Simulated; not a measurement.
# I2Li2O4H8, r2SCAN: a self-consistent calculation at fixed positions

Program: an electronic-structure code (development build), plane waves with its own PAW datasets. The cell is a slab in vacuum. It was generated, and needn't be a real material.

## Input

Lengths are in Å, energies in eV and positions fractional. Keys for the starting density, mixing and convergence are left out.

```yaml
crystal:
  lattice:
    - [6.877677, 0.0, 0.0]
    - [3.171491, -5.971728, 0.0]
    - [0.0, 0.0, 21.04129623]
  atoms:
    - { symbol: I, position: [0.213606, 0.265809, 0.48070387] }
    - { symbol: I, position: [0.756243, 0.163235, 0.59603249] }
    - { symbol: Li, position: [0.465097, 0.561441, 0.4913749] }
    - { symbol: Li, position: [0.502197, 0.874092, 0.58662476] }
    - { symbol: O, position: [0.303538, 0.759332, 0.41832475] }
    - { symbol: O, position: [0.686992, 0.348164, 0.42475647] }
    - { symbol: O, position: [0.29165, 0.730945, 0.56474313] }
    - { symbol: O, position: [0.68062, 0.698052, 0.51293008] }
    - { symbol: H, position: [0.16223, 0.754602, 0.4154846] }
    - { symbol: H, position: [0.829144, 0.350171, 0.42645632] }
    - { symbol: H, position: [0.279905, 0.89418, 0.43761798] }
    - { symbol: H, position: [0.71547, 0.212837, 0.40396751] }
    - { symbol: H, position: [0.162972, 0.864638, 0.5551197] }
    - { symbol: H, position: [0.813691, 0.560791, 0.52287031] }
    - { symbol: H, position: [0.247022, 0.648476, 0.5930642] }
    - { symbol: H, position: [0.729517, 0.775689, 0.48581371] }
kpoints:
  mp_grid: { grid: [3, 3, 1], shift: [0.5, 0.5, 0.0] }
magnetization:
  spin_polarized: false
scf:
  occupations: { method: fermi_dirac }
  lower_state_search: "off"
hamiltonian:
  pseudopotentials: { kind: paw }
  xc: r2scan
efield:
  axis: 3
  dipole_correction: true
basis:
  ecutwfc: 500
```

## Result

- Free energy: -17874.5893 eV per cell, -1117.1618 eV per atom (its zero depends on the PAW datasets)
- Energy extrapolated to zero smearing: -17874.5893 eV per cell
- Valence electrons: 72
- k-points at the start of the run: 5
- Spin: not polarised

Electrons near each atom are the smooth valence density's integral over a sphere (radii in Å: I 1.40, Li 1.40, O 0.95, H 0.66). The spheres may overlap, only waves up to 11 Å⁻¹ are summed, and the values aren't ionic charges.

| Atom | Electrons |
|---|---|
| I 1 | 15.13 |
| I 2 | 15.11 |
| Li 3 | 3.20 |
| Li 4 | 2.63 |
| O 5 | 6.02 |
| O 6 | 6.01 |
| O 7 | 6.07 |
| O 8 | 6.06 |
| H 9 | 0.99 |
| H 10 | 1.01 |
| H 11 | 1.13 |
| H 12 | 1.10 |
| H 13 | 1.11 |
| H 14 | 1.03 |
| H 15 | 1.05 |
| H 16 | 1.12 |

Long-wave Fourier components of the smooth valence density, as its integral over the cell times exp(-iG·r), in electrons:

| h k l | d, Å | Re | Im |
|---|---|---|---|
| 0 0 1 | 21.041 | -65.1 | 5.13 |
| 0 0 2 | 10.521 | 46.8 | -7.31 |
| 0 0 3 | 7.014 | -23.8 | 5.34 |
| 1 0 0 | 6.074 | -7.83 | -0.50 |
| 0 1 0 | 5.972 | -0.10 | -10.9 |
| 1 1 0 | 5.844 | 13.6 | -5.90 |
| 1 0 1 | 5.836 | -1.04 | 2.47 |
| 1 0 -1 | 5.836 | 15.1 | 2.26 |
| 0 1 1 | 5.745 | 3.32 | 15.5 |
| 0 1 -1 | 5.745 | -0.75 | 3.14 |
| 1 1 1 | 5.631 | -14.3 | 10.8 |
| 1 1 -1 | 5.631 | -4.53 | 2.03 |
| 1 0 2 | 5.260 | 8.10 | -6.95 |
| 1 0 -2 | 5.260 | -17.9 | -6.86 |

This state isn't known to be the ground state.
